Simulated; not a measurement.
# Ag7O8N, a composed functional: a self-consistent calculation at fixed positions

Program: an electronic-structure code (development build), plane waves with its own PAW datasets. The cell matches entry 1509963 of the Crystallography Open Database, at 1.003 times its volume per atom.

## Input

Lengths are in Å, energies in eV and positions fractional. Keys for the starting density, mixing and convergence are left out.

```yaml
crystal:
  lattice:
    - [0.0, 4.93934362, 4.93934362]
    - [4.93934362, 0.0, 4.93934362]
    - [4.93934362, 4.93934362, 0.0]
  atoms:
    - { symbol: Ag, position: [0.5, 0.5, 0.5] }
    - { symbol: O, position: [0.375, 0.375, 0.375] }
    - { symbol: O, position: [0.125, 0.625, 0.625] }
    - { symbol: O, position: [0.375, 0.375, 0.875] }
    - { symbol: O, position: [0.625, 0.125, 0.625] }
    - { symbol: O, position: [0.875, 0.375, 0.375] }
    - { symbol: O, position: [0.625, 0.625, 0.625] }
    - { symbol: O, position: [0.375, 0.875, 0.375] }
    - { symbol: O, position: [0.625, 0.625, 0.125] }
    - { symbol: "N", position: [0.0, 0.0, 0.0] }
    - { symbol: Ag, position: [0.75, 0.75, 0.25] }
    - { symbol: Ag, position: [0.25, 0.25, 0.75] }
    - { symbol: Ag, position: [0.25, 0.75, 0.75] }
    - { symbol: Ag, position: [0.75, 0.25, 0.25] }
    - { symbol: Ag, position: [0.75, 0.25, 0.75] }
    - { symbol: Ag, position: [0.25, 0.75, 0.25] }
kpoints:
  mp_grid: { grid: [3, 3, 3], shift: [0.0, 0.0, 0.0] }
magnetization:
  spin_polarized: false
scf:
  occupations: { method: fermi_dirac }
  lower_state_search: "off"
hamiltonian:
  pseudopotentials: { kind: paw }
  xc:
    exchange: { pbe: { weight: 1.0, kappa: 0.883, mu: 0.2562 } }
    correlation: pbe
basis:
  ecutwfc: 420
```

## Result

- Free energy: -58256.1968 eV per cell, -3641.0123 eV per atom (its zero depends on the PAW datasets)
- Energy extrapolated to zero smearing: -58255.9241 eV per cell
- Valence electrons: 186
- k-points at the start of the run: 4
- Spin: not polarised

Electrons near each atom are the smooth valence density's integral over a sphere (radii in Å: Ag 1.40, O 0.95, N 1.02). The spheres may overlap, only waves up to 11 Å⁻¹ are summed, and the values aren't ionic charges.

| Atom | Electrons |
|---|---|
| Ag 1 | 19.14 |
| O 2 | 5.53 |
| O 3 | 5.53 |
| O 4 | 5.53 |
| O 5 | 5.53 |
| O 6 | 5.53 |
| O 7 | 5.53 |
| O 8 | 5.53 |
| O 9 | 5.53 |
| N 10 | 4.39 |
| Ag 11 | 18.22 |
| Ag 12 | 18.22 |
| Ag 13 | 18.22 |
| Ag 14 | 18.22 |
| Ag 15 | 18.22 |
| Ag 16 | 18.22 |

Long-wave Fourier components of the smooth valence density, as its integral over the cell times exp(-iG·r), in electrons:

| h k l | d, Å | Re | Im |
|---|---|---|---|
| 0 0 1 | 5.704 | -27.8 | 0.00 |
| 0 1 0 | 5.704 | -27.8 | 0.00 |
| 1 0 0 | 5.704 | -27.8 | 0.00 |
| 1 1 1 | 5.704 | -27.8 | 0.00 |
| 0 1 1 | 4.939 | 52.0 | 0.00 |
| 1 0 1 | 4.939 | 52.0 | 0.00 |
| 1 1 0 | 4.939 | 52.0 | 0.00 |
| 0 1 -1 | 3.493 | -10.1 | 0.00 |
| 1 0 -1 | 3.493 | -10.1 | 0.00 |
| 1 1 2 | 3.493 | -10.1 | 0.00 |
| 1 -1 0 | 3.493 | -10.1 | 0.00 |
| 1 2 1 | 3.493 | -10.1 | 0.00 |
| 2 1 1 | 3.493 | -10.1 | 0.00 |
| 1 1 -1 | 2.978 | 3.30 | 0.00 |

This state isn't known to be the ground state.
